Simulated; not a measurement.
# F6Tl2Zr, r2SCAN with spin-orbit coupling: a self-consistent calculation at fixed positions

Program: an electronic-structure code (development build), plane waves with its own PAW datasets. The cell is a known structure type with other elements put in, at an estimated volume. It was generated, and needn't be a real material.

## Input

Lengths are in Å, energies in eV and positions fractional. Keys for the starting density, mixing and convergence are left out.

```yaml
crystal:
  lattice:
    - [5.863331, 0.0, 0.0]
    - [-2.931665, 5.077797, 0.0]
    - [0.0, 0.0, 4.587866]
  atoms:
    - { symbol: F, position: [0.167, 0.833, 0.206] }
    - { symbol: F, position: [0.167, 0.334, 0.206] }
    - { symbol: F, position: [0.666, 0.833, 0.206] }
    - { symbol: F, position: [0.833, 0.167, 0.794] }
    - { symbol: F, position: [0.334, 0.167, 0.794] }
    - { symbol: F, position: [0.833, 0.666, 0.794] }
    - { symbol: Tl, position: [0.3333, 0.6667, 0.691] }
    - { symbol: Tl, position: [0.6667, 0.3333, 0.309] }
    - { symbol: Zr, position: [0.0, 0.0, 0.0] }
kpoints:
  mp_grid: { grid: [4, 4, 4], shift: [0.0, 0.0, 0.0] }
magnetization:
  noncollinear: true
  spin_orbit: true
scf:
  occupations: { method: fermi_dirac }
hamiltonian:
  pseudopotentials: { kind: paw_fr }
  xc: r2scan
basis:
  ecutwfc: 500
```

## Result

- Free energy: -31909.1802 eV per cell, -3545.4645 eV per atom (its zero depends on the PAW datasets)
- Energy extrapolated to zero smearing: -31909.1802 eV per cell
- Valence electrons: 80
- k-points at the start of the run: 24
- Spin: spinor wavefunctions, with every site's spin moment under 0.01 μB

Electrons near each atom are the smooth valence density's integral over a sphere (radii in Å: F 0.96, Tl 1.40, Zr 1.40). The spheres may overlap, only waves up to 11 Å⁻¹ are summed, and the values aren't ionic charges.

| Atom | Electrons |
|---|---|
| F 1 | 6.79 |
| F 2 | 6.79 |
| F 3 | 6.79 |
| F 4 | 6.79 |
| F 5 | 6.79 |
| F 6 | 6.79 |
| Tl 7 | 11.13 |
| Tl 8 | 11.13 |
| Zr 9 | 11.08 |

Long-wave Fourier components of the smooth valence density, as the integral over the cell of the density times exp(-iG·r), in electrons:

| h k l | d, Å | Re | Im |
|---|---|---|---|
| 0 1 0 | 5.078 | 5.07 | 0.00 |
| 1 0 0 | 5.078 | 5.07 | 0.00 |
| 1 -1 0 | 5.078 | 5.06 | 0.00 |
| 0 0 1 | 4.588 | 11.8 | 0.00 |
| 0 1 1 | 3.404 | 8.21 | 0.00 |
| 0 1 -1 | 3.404 | 13.8 | 0.00 |
| 1 0 1 | 3.404 | 13.8 | 0.00 |
| 1 0 -1 | 3.404 | 8.21 | 0.00 |
| 1 -1 1 | 3.404 | 8.22 | 0.00 |
| 1 -1 -1 | 3.404 | 13.8 | 0.00 |
| 1 1 0 | 2.932 | 8.29 | 0.00 |
| 1 -2 0 | 2.932 | 8.29 | 0.00 |
| 2 -1 0 | 2.932 | 8.29 | 0.00 |
| 0 2 0 | 2.539 | -15.9 | 0.00 |

This state isn't known to be the ground state.
